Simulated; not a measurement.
# Ba3MgSb2O9, revPBE: a self-consistent calculation at fixed positions

Program: an electronic-structure code (development build), plane waves with its own PAW datasets. The cell is a known structure type with other elements put in, at an estimated volume. It was generated, and needn't be a real material.

## Input

Lengths are in Å, energies in eV and positions fractional. Keys for the starting density, mixing and convergence are left out.

```yaml
crystal:
  lattice:
    - [6.007738, 0.0, 0.0]
    - [-3.003869, 5.202856, 0.0]
    - [0.0, 0.0, 7.372696]
  atoms:
    - { symbol: Ba, position: [0.33333, 0.66667, 0.66814] }
    - { symbol: Ba, position: [0.66667, 0.33333, 0.33186] }
    - { symbol: Ba, position: [0.0, 0.0, 0.0] }
    - { symbol: Mg, position: [0.0, 0.0, 0.5] }
    - { symbol: Sb, position: [0.33333, 0.66667, 0.17921] }
    - { symbol: Sb, position: [0.66667, 0.33333, 0.82079] }
    - { symbol: O, position: [0.5, 0.0, 0.0] }
    - { symbol: O, position: [0.0, 0.5, 0.0] }
    - { symbol: O, position: [0.5, 0.5, 0.0] }
    - { symbol: O, position: [0.17061, 0.34122, 0.3257] }
    - { symbol: O, position: [0.65878, 0.82939, 0.3257] }
    - { symbol: O, position: [0.17061, 0.82939, 0.3257] }
    - { symbol: O, position: [0.34122, 0.17061, 0.6743] }
    - { symbol: O, position: [0.82939, 0.65878, 0.6743] }
    - { symbol: O, position: [0.82939, 0.17061, 0.6743] }
kpoints:
  mp_grid: { grid: [4, 4, 3], shift: [0.0, 0.0, 0.5] }
magnetization:
  spin_polarized: false
scf:
  occupations: { method: fermi_dirac }
  lower_state_search: "off"
hamiltonian:
  pseudopotentials: { kind: paw }
  xc: revpbe
basis:
  ecutwfc: 420
```

## Result

- Free energy: -37905.2936 eV per cell, -2527.0196 eV per atom (its zero depends on the PAW datasets)
- Energy extrapolated to zero smearing: -37905.2826 eV per cell
- Valence electrons: 124
- k-points at the start of the run: 9
- Spin: not polarised

Electrons near each atom are the smooth valence density's integral over a sphere (radii in Å: Ba 1.40, Mg 1.40, Sb 1.40, O 0.95). The spheres may overlap, only waves up to 11 Å⁻¹ are summed, and the values aren't ionic charges.

| Atom | Electrons |
|---|---|
| Ba 1 | 7.35 |
| Ba 2 | 7.35 |
| Ba 3 | 7.36 |
| Mg 4 | 9.09 |
| Sb 5 | 13.42 |
| Sb 6 | 13.42 |
| O 7 | 5.63 |
| O 8 | 5.63 |
| O 9 | 5.63 |
| O 10 | 5.66 |
| O 11 | 5.66 |
| O 12 | 5.66 |
| O 13 | 5.66 |
| O 14 | 5.66 |
| O 15 | 5.66 |

Long-wave Fourier components of the smooth valence density, as its integral over the cell times exp(-iG·r), in electrons:

| h k l | d, Å | Re | Im |
|---|---|---|---|
| 0 0 1 | 7.373 | 3.80 | 0.00 |
| 0 1 0 | 5.203 | -4.33 | 0.00 |
| 1 0 0 | 5.203 | -4.33 | 0.00 |
| 1 -1 0 | 5.203 | -4.33 | 0.00 |
| 0 1 1 | 4.251 | 5.61 | 0.00 |
| 0 1 -1 | 4.251 | -28.9 | 0.00 |
| 1 0 1 | 4.251 | -28.9 | 0.00 |
| 1 0 -1 | 4.251 | 5.61 | 0.00 |
| 1 -1 1 | 4.251 | 5.61 | 0.00 |
| 1 -1 -1 | 4.251 | -28.9 | 0.00 |
| 0 0 2 | 3.686 | -7.77 | 0.00 |
| 0 1 2 | 3.008 | 21.0 | 0.00 |
| 0 1 -2 | 3.008 | 1.05 | 0.00 |
| 1 0 2 | 3.008 | 1.05 | 0.00 |

This state isn't known to be the ground state.
